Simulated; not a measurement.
# NC4OPH7Cl, a composed functional: a self-consistent calculation at fixed positions

Program: an electronic-structure code (development build), plane waves with its own PAW datasets. The system is an isolated atom, molecule or cluster in a periodic box.

## Input

Lengths are in Å, energies in eV and positions fractional. Keys for the starting density, mixing and convergence are left out.

```yaml
crystal:
  lattice:
    - [16.571613, 0.0, 0.0]
    - [0.0, 12.752326, 0.0]
    - [0.0, 0.0, 13.020529]
  atoms:
    - { symbol: "N", position: [0.462435714, 0.573745312, 0.402840398] }
    - { symbol: C, position: [0.388937532, 0.53373208, 0.454116573] }
    - { symbol: C, position: [0.395018761, 0.471042943, 0.535589712] }
    - { symbol: O, position: [0.496385201, 0.489881998, 0.353574959] }
    - { symbol: P, position: [0.58739305, 0.473697007, 0.414930313] }
    - { symbol: C, position: [0.630059789, 0.569748382, 0.473170104] }
    - { symbol: C, position: [0.319670016, 0.433584127, 0.591764986] }
    - { symbol: H, position: [0.438913885, 0.623168491, 0.347857848] }
    - { symbol: H, position: [0.328296573, 0.550220578, 0.424268254] }
    - { symbol: H, position: [0.453860902, 0.462319632, 0.570061348] }
    - { symbol: H, position: [0.602303872, 0.644826128, 0.471778684] }
    - { symbol: Cl, position: [0.72668363, 0.552969715, 0.5305165] }
    - { symbol: H, position: [0.27331637, 0.431147373, 0.540746842] }
    - { symbol: H, position: [0.335554437, 0.355173872, 0.616510911] }
    - { symbol: H, position: [0.30819811, 0.486410323, 0.652142152] }
kpoints:
  mp_grid: { grid: [1, 1, 1], shift: [0.0, 0.0, 0.0] }
magnetization:
  spin_polarized: false
scf:
  occupations: { method: fermi_dirac }
  lower_state_search: "off"
hamiltonian:
  pseudopotentials: { kind: paw }
  xc:
    exchange: { pbe: { weight: 1.0, kappa: 1.161, mu: 0.2506 } }
    correlation: lda
basis:
  ecutwfc: 420
```

## Result

- Free energy: -4007.4443 eV per cell, -267.1630 eV per atom (its zero depends on the PAW datasets)
- Energy extrapolated to zero smearing: -4007.4443 eV per cell
- Valence electrons: 46
- k-points at the start of the run: 1
- Spin: not polarised

Electrons near each atom are the smooth valence density's integral over a sphere (radii in Å: N 1.02, C 1.06, O 0.95, P 1.39, H 0.66, Cl 1.28). The spheres may overlap, only waves up to 11 Å⁻¹ are summed, and the values aren't ionic charges.

| Atom | Electrons |
|---|---|
| N 1 | 5.60 |
| C 2 | 4.68 |
| C 3 | 4.64 |
| O 4 | 5.93 |
| P 5 | 5.54 |
| C 6 | 4.36 |
| C 7 | 4.77 |
| H 8 | 0.97 |
| H 9 | 0.88 |
| H 10 | 0.90 |
| H 11 | 0.91 |
| Cl 12 | 6.30 |
| H 13 | 0.99 |
| H 14 | 0.90 |
| H 15 | 0.93 |

Long-wave Fourier components of the smooth valence density, as its integral over the cell times exp(-iG·r), in electrons:

| h k l | d, Å | Re | Im |
|---|---|---|---|
| 1 0 0 | 16.572 | -30.4 | -1.14 |
| 0 0 1 | 13.021 | -38.3 | -6.69 |
| 0 1 0 | 12.752 | -41.5 | 3.55 |
| 1 0 1 | 10.238 | 27.0 | 8.82 |
| 1 0 -1 | 10.238 | 22.0 | -8.90 |
| 1 1 0 | 10.106 | 22.7 | -1.36 |
| 1 -1 0 | 10.106 | 32.4 | 3.60 |
| 0 1 1 | 9.111 | 37.6 | 2.83 |
| 0 1 -1 | 9.111 | 31.5 | -9.82 |
| 2 0 0 | 8.286 | 3.89 | 5.83 |
| 1 1 1 | 7.984 | -22.1 | -8.51 |
| 1 1 -1 | 7.984 | -13.3 | 12.8 |
| 1 -1 1 | 7.984 | -26.5 | -8.15 |
| 1 -1 -1 | 7.984 | -26.8 | 3.37 |

This state isn't known to be the ground state.
